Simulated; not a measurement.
# YRbSe2, r2SCAN: a self-consistent calculation at fixed positions

Program: an electronic-structure code (development build), plane waves with its own PAW datasets. The cell is a known structure type with other elements put in, at an estimated volume. It was generated, and needn't be a real material.

## Input

Lengths are in Å, energies in eV and positions fractional. Keys for the starting density, mixing and convergence are left out.

```yaml
crystal:
  lattice:
    - [4.117371, 0.0, 0.0]
    - [-2.058685, 3.565755, 0.0]
    - [-2.058685, 1.188585, 7.746183]
  atoms:
    - { symbol: "Y", position: [0.5, 0.5, 0.5] }
    - { symbol: Rb, position: [0.0, 0.0, 0.0] }
    - { symbol: Se, position: [0.2309, 0.7691, 0.6927] }
    - { symbol: Se, position: [0.7691, 0.2309, 0.3073] }
kpoints:
  mp_grid: { grid: [5, 5, 3], shift: [0.0, 0.0, 0.0] }
magnetization:
  spin_polarized: false
scf:
  occupations: { method: fermi_dirac }
  lower_state_search: "off"
hamiltonian:
  pseudopotentials: { kind: paw }
  xc: r2scan
basis:
  ecutwfc: 500
```

## Result

- Free energy: -18101.9848 eV per cell, -4525.4962 eV per atom (its zero depends on the PAW datasets)
- Energy extrapolated to zero smearing: -18101.9848 eV per cell
- Valence electrons: 52
- k-points at the start of the run: 24
- Spin: not polarised

Electrons near each atom are the smooth valence density's integral over a sphere (radii in Å: Y 1.40, Rb 1.40, Se 1.40). The spheres may overlap, only waves up to 11 Å⁻¹ are summed, and the values aren't ionic charges.

| Atom | Electrons |
|---|---|
| Y 1 | 8.81 |
| Rb 2 | 7.50 |
| Se 3 | 15.22 |
| Se 4 | 15.22 |

Long-wave Fourier components of the smooth valence density, as its integral over the cell times exp(-iG·r), in electrons:

| h k l | d, Å | Re | Im |
|---|---|---|---|
| 0 0 1 | 7.746 | -12.4 | 0.00 |
| 0 0 2 | 3.873 | -7.01 | 0.00 |
| 1 -1 -1 | 3.525 | 1.81 | 0.00 |
| 0 1 0 | 3.525 | 1.81 | 0.00 |
| 1 0 0 | 3.525 | 1.81 | 0.00 |
| 1 -1 0 | 3.409 | -12.3 | 0.00 |
| 0 1 1 | 3.409 | -12.3 | 0.00 |
| 1 0 -1 | 3.409 | -12.3 | 0.00 |
| 1 0 1 | 3.039 | 29.2 | 0.00 |
| 1 -1 -2 | 3.039 | 29.2 | 0.00 |
| 0 1 -1 | 3.039 | 29.2 | 0.00 |
| 0 1 2 | 2.829 | 10.9 | 0.00 |
| 1 -1 1 | 2.829 | 10.9 | 0.00 |
| 1 0 -2 | 2.829 | 10.9 | 0.00 |

This state isn't known to be the ground state.
